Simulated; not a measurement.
# O2Te8Ni4, PBE: a self-consistent calculation at fixed positions

Program: an electronic-structure code (development build), plane waves with its own PAW datasets. The cell is a known structure type with other elements put in, at an estimated volume. It was generated, and needn't be a real material.

## Input

Lengths are in Å, energies in eV and positions fractional. Keys for the starting density, mixing and convergence are left out.

```yaml
crystal:
  lattice:
    - [8.00477842, 0.0, 0.0]
    - [0.0, 8.00477842, 0.0]
    - [0.0, 0.0, 6.31001372]
  atoms:
    - { symbol: O, position: [0.25, 0.25, 0.0] }
    - { symbol: O, position: [0.75, 0.75, 0.0] }
    - { symbol: Te, position: [0.918, 0.082, 0.7484] }
    - { symbol: Te, position: [0.418, 0.918, 0.7484] }
    - { symbol: Te, position: [0.582, 0.418, 0.7484] }
    - { symbol: Te, position: [0.082, 0.582, 0.7484] }
    - { symbol: Te, position: [0.918, 0.418, 0.2516] }
    - { symbol: Te, position: [0.418, 0.582, 0.2516] }
    - { symbol: Te, position: [0.582, 0.082, 0.2516] }
    - { symbol: Te, position: [0.082, 0.918, 0.2516] }
    - { symbol: Ni, position: [0.75, 0.25, 0.0], spin: 2.0 }
    - { symbol: Ni, position: [0.25, 0.75, 0.0], spin: 2.0 }
    - { symbol: Ni, position: [0.75, 0.25, 0.5], spin: 2.0 }
    - { symbol: Ni, position: [0.25, 0.75, 0.5], spin: 2.0 }
kpoints:
  mp_grid: { grid: [3, 3, 3], shift: [0.5, 0.5, 0.5] }
magnetization:
  spin_polarized: true
scf:
  occupations: { method: gaussian, width: 0.1581 }
hamiltonian:
  pseudopotentials: { kind: paw }
  xc: pbe
basis:
  ecutwfc: 420
```

## Result

- Free energy: -80322.2470 eV per cell, -5737.3034 eV per atom (its zero depends on the PAW datasets)
- Energy extrapolated to zero smearing: -80322.1495 eV per cell
- Valence electrons: 212
- k-points at the start of the run: 14 (the crystal's symmetry wasn't imposed)
- Spin: collinear

Electrons near each atom are the smooth valence density's integral over a sphere (radii in Å: O 0.95, Te 1.40, Ni 1.38). The spheres may overlap, only waves up to 11 Å⁻¹ are summed, and the values aren't ionic charges. The spin moments are the program's own, from other spheres that don't overlap.

| Atom | Electrons | Spin moment, μB |
|---|---|---|
| O 1 | 5.16 | 1.29 |
| O 2 | 5.16 | -1.29 |
| Te 3 | 14.00 | 0.00 |
| Te 4 | 14.00 | 0.00 |
| Te 5 | 14.00 | 0.00 |
| Te 6 | 14.00 | 0.00 |
| Te 7 | 14.00 | 0.00 |
| Te 8 | 14.00 | 0.00 |
| Te 9 | 14.00 | 0.00 |
| Te 10 | 14.00 | 0.00 |
| Ni 11 | 17.74 | 0.00 |
| Ni 12 | 17.74 | 0.00 |
| Ni 13 | 17.78 | 0.00 |
| Ni 14 | 17.78 | 0.00 |

Long-wave Fourier components of the smooth valence density, as its integral over the cell times exp(-iG·r), in electrons:

| h k l | d, Å | Re | Im |
|---|---|---|---|
| 0 0 1 | 6.310 | 10.3 | 0.00 |
| 1 1 0 | 5.660 | 80.5 | 0.00 |
| 1 -1 0 | 5.660 | -80.5 | 0.00 |
| 1 1 1 | 4.213 | -10.6 | 0.00 |
| 1 1 -1 | 4.213 | -10.6 | 0.00 |
| 1 -1 1 | 4.213 | 10.6 | 0.00 |
| 1 -1 -1 | 4.213 | 10.6 | 0.00 |
| 0 2 0 | 4.002 | -23.9 | 0.00 |
| 2 0 0 | 4.002 | -23.9 | 0.00 |
| 0 2 1 | 3.380 | -9.84 | 0.00 |
| 0 2 -1 | 3.380 | -9.84 | 0.00 |
| 2 0 1 | 3.380 | -9.84 | 0.00 |
| 2 0 -1 | 3.380 | -9.84 | 0.00 |
| 0 0 2 | 3.155 | -13.0 | 0.00 |

This state isn't known to be the ground state.
